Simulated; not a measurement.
# YNi2Pb, a composed functional: a self-consistent calculation at fixed positions

Program: an electronic-structure code (development build), plane waves with its own PAW datasets. The cell is a known structure type with other elements put in, then strained and with its atoms displaced. It was generated, and needn't be a real material.

## Input

Lengths are in Å, energies in eV and positions fractional. Keys for the starting density, mixing and convergence are left out.

```yaml
crystal:
  lattice:
    - [0.042578, 3.265752, 3.423796]
    - [3.356343, -0.039377, 3.505751]
    - [3.269153, 3.260516, 0.047814]
  atoms:
    - { symbol: "Y", position: [0.468614, 0.543103, 0.534492] }
    - { symbol: Ni, position: [0.254608, 0.270199, 0.267099] }
    - { symbol: Ni, position: [0.693624, 0.762556, 0.76108] }
    - { symbol: Pb, position: [0.011396, 0.962174, 0.020622] }
kpoints:
  mp_grid: { grid: [5, 5, 5], shift: [0.0, 0.5, 0.5] }
magnetization:
  spin_polarized: false
scf:
  occupations: { method: fermi_dirac, width: 0.0172 }
  lower_state_search: "off"
hamiltonian:
  pseudopotentials: { kind: paw }
  xc: { exchange: r2scan, correlation: pbesol }
basis:
  ecutwfc: 500
```

## Result

- Free energy: -27501.8674 eV per cell, -6875.4668 eV per atom (its zero depends on the PAW datasets)
- Energy extrapolated to zero smearing: -27501.8666 eV per cell
- Valence electrons: 61
- k-points at the start of the run: 63
- Spin: not polarised

Electrons near each atom are the smooth valence density's integral over a sphere (radii in Å: Y 1.40, Ni 1.38, Pb 1.40). The spheres may overlap, only waves up to 11 Å⁻¹ are summed, and the values aren't ionic charges.

| Atom | Electrons |
|---|---|
| Y 1 | 8.98 |
| Ni 2 | 17.54 |
| Ni 3 | 17.59 |
| Pb 4 | 12.20 |

Long-wave Fourier components of the smooth valence density, as its integral over the cell times exp(-iG·r), in electrons:

| h k l | d, Å | Re | Im |
|---|---|---|---|
| 0 1 0 | 3.931 | 1.91 | 4.15 |
| 1 1 1 | 3.869 | 9.99 | 2.09 |
| 1 0 0 | 3.808 | -2.96 | -2.90 |
| 0 0 1 | 3.798 | 2.14 | 0.29 |
| 1 1 0 | 3.439 | -13.8 | -0.74 |
| 0 1 1 | 3.289 | -14.7 | 3.58 |
| 1 0 1 | 3.283 | -14.0 | -3.84 |
| 1 2 1 | 2.424 | 32.1 | -3.59 |
| 0 1 -1 | 2.386 | 33.1 | 1.45 |
| 2 1 1 | 2.363 | 30.8 | 2.38 |
| 1 -1 0 | 2.339 | 31.1 | 6.18 |
| 1 0 -1 | 2.333 | 31.4 | 7.60 |
| 1 1 2 | 2.308 | 31.1 | -4.88 |
| 1 2 0 | 2.087 | 6.52 | 2.62 |

This state isn't known to be the ground state.
